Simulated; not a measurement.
# K4Ag2Sb2, PBE: a self-consistent calculation at fixed positions

Program: an electronic-structure code (development build), plane waves with its own PAW datasets. The cell is strained, with displaced atoms. It was generated, and needn't be a real material.

## Input

Lengths are in Å, energies in eV and positions fractional. Keys for the starting density, mixing and convergence are left out.

```yaml
crystal:
  lattice:
    - [5.403676, 4.095015, 0.073847]
    - [5.431578, -4.130154, -0.231193]
    - [0.094649, -0.231079, -6.186402]
  atoms:
    - { symbol: K, position: [0.718631, 0.96809, 0.779397] }
    - { symbol: K, position: [0.306935, 0.030384, 0.275644] }
    - { symbol: K, position: [0.997928, 0.678143, 0.238998] }
    - { symbol: K, position: [0.012776, 0.32276, 0.764799] }
    - { symbol: Ag, position: [0.481712, 0.508789, 0.997261] }
    - { symbol: Ag, position: [0.509013, 0.493063, 0.48471] }
    - { symbol: Sb, position: [0.216551, 0.756463, 0.751457] }
    - { symbol: Sb, position: [0.747645, 0.23323, 0.258532] }
kpoints:
  mp_grid: { grid: [3, 3, 3], shift: [0.5, 0.5, 0.0] }
magnetization:
  spin_polarized: false
scf:
  occupations: { method: fermi_dirac }
  lower_state_search: "off"
hamiltonian:
  pseudopotentials: { kind: paw }
  xc: pbe
basis:
  ecutwfc: 420
```

## Result

- Free energy: -34304.0260 eV per cell, -4288.0032 eV per atom (its zero depends on the PAW datasets)
- Energy extrapolated to zero smearing: -34304.0256 eV per cell
- Valence electrons: 104
- k-points at the start of the run: 14
- Spin: not polarised

Electrons near each atom are the smooth valence density's integral over a sphere (radii in Å: K 1.40, Ag 1.40, Sb 1.40). The spheres may overlap, only waves up to 11 Å⁻¹ are summed, and the values aren't ionic charges.

| Atom | Electrons |
|---|---|
| K 1 | 7.84 |
| K 2 | 7.83 |
| K 3 | 7.84 |
| K 4 | 7.83 |
| Ag 5 | 18.15 |
| Ag 6 | 18.04 |
| Sb 7 | 13.21 |
| Sb 8 | 13.21 |

Long-wave Fourier components of the smooth valence density, as the integral over the cell of the density times exp(-iG·r), in electrons:

| h k l | d, Å | Re | Im |
|---|---|---|---|
| 0 1 0 | 6.558 | -24.3 | 0.37 |
| 1 0 0 | 6.526 | -20.8 | -0.90 |
| 0 0 1 | 6.172 | 0.86 | -1.36 |
| 1 1 0 | 5.416 | 44.9 | 5.17 |
| 0 1 1 | 4.678 | -14.8 | 3.02 |
| 1 0 -1 | 4.579 | -10.2 | -6.17 |
| 1 0 1 | 4.395 | 12.5 | 3.51 |
| 0 1 -1 | 4.331 | 13.4 | 2.12 |
| 1 1 1 | 4.131 | -1.49 | 2.07 |
| 1 -1 0 | 4.104 | 1.85 | -0.49 |
| 1 1 -1 | 4.013 | -0.27 | 3.62 |
| 1 -1 -1 | 3.541 | 18.6 | 5.37 |
| 1 2 0 | 3.311 | -39.1 | 0.40 |
| 1 -1 1 | 3.306 | -17.4 | 6.00 |

This state isn't known to be the ground state.
